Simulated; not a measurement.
# Cr2Se2, B3LYP: a self-consistent calculation at fixed positions

Program: an electronic-structure code (development build), plane waves with its own PAW datasets. The cell is a known structure type with other elements put in, then strained and with its atoms displaced. It was generated, and needn't be a real material.

## Input

Lengths are in Å, energies in eV and positions fractional. Keys for the starting density, mixing and convergence are left out.

```yaml
crystal:
  lattice:
    - [3.599947, 0.133868, -0.011418]
    - [-1.68404, 3.153972, 0.023618]
    - [-0.019055, 0.034509, 5.759469]
  atoms:
    - { symbol: Cr, position: [0.992466, 0.988089, 0.995696], spin: 3.0 }
    - { symbol: Cr, position: [0.992466, 0.008783, 0.486469], spin: -3.0 }
    - { symbol: Se, position: [0.338458, 0.677146, 0.247227] }
    - { symbol: Se, position: [0.678048, 0.340026, 0.745044] }
kpoints:
  mp_grid: { grid: [6, 6, 3], shift: [0, 0, 0] }
magnetization:
  spin_polarized: true
scf:
  occupations: { method: gaussian, width: 0.2534 }
hamiltonian:
  pseudopotentials: { kind: paw }
  xc: b3lyp
basis:
  ecutwfc: 420
```

## Result

- Free energy: -17726.3324 eV per cell, -4431.5831 eV per atom (its zero depends on the PAW datasets)
- Energy extrapolated to zero smearing: -17726.3311 eV per cell
- Valence electrons: 60
- k-points at the start of the run: 56
- Spin: collinear
- Total spin moment of the cell: about 0.0 μB

Electrons near each atom are the smooth valence density's integral over a sphere (radii in Å: Cr 1.40, Se 1.40). The spheres may overlap, only waves up to 11 Å⁻¹ are summed, and the values aren't ionic charges. The spin moments are the program's own, from other spheres that don't overlap.

| Atom | Electrons | Spin moment, μB |
|---|---|---|
| Cr 1 | 13.37 | 3.25 |
| Cr 2 | 13.37 | -3.26 |
| Se 3 | 15.44 | 0.00 |
| Se 4 | 15.40 | 0.00 |

Long-wave Fourier components of the smooth valence density, as the integral over the cell of the density times exp(-iG·r), in electrons:

| h k l | d, Å | Re | Im |
|---|---|---|---|
| 0 0 1 | 5.759 | -0.15 | -0.71 |
| 1 0 0 | 3.239 | 8.66 | 1.51 |
| 0 1 0 | 3.214 | 8.45 | 0.80 |
| 1 -1 0 | 3.043 | 7.30 | 0.70 |
| 0 0 2 | 2.880 | -3.13 | 1.02 |
| 1 0 -1 | 2.823 | 18.4 | -0.88 |
| 1 0 1 | 2.822 | -18.2 | -0.01 |
| 0 1 1 | 2.821 | 18.3 | 0.10 |
| 0 1 -1 | 2.792 | -18.0 | 3.12 |
| 1 -1 -1 | 2.703 | -17.3 | -0.25 |
| 1 -1 1 | 2.678 | 17.5 | -1.19 |
| 0 1 2 | 2.158 | 22.4 | 1.72 |
| 1 0 -2 | 2.152 | 22.3 | -1.72 |
| 1 0 2 | 2.151 | 22.5 | 2.27 |

This state isn't known to be the ground state.
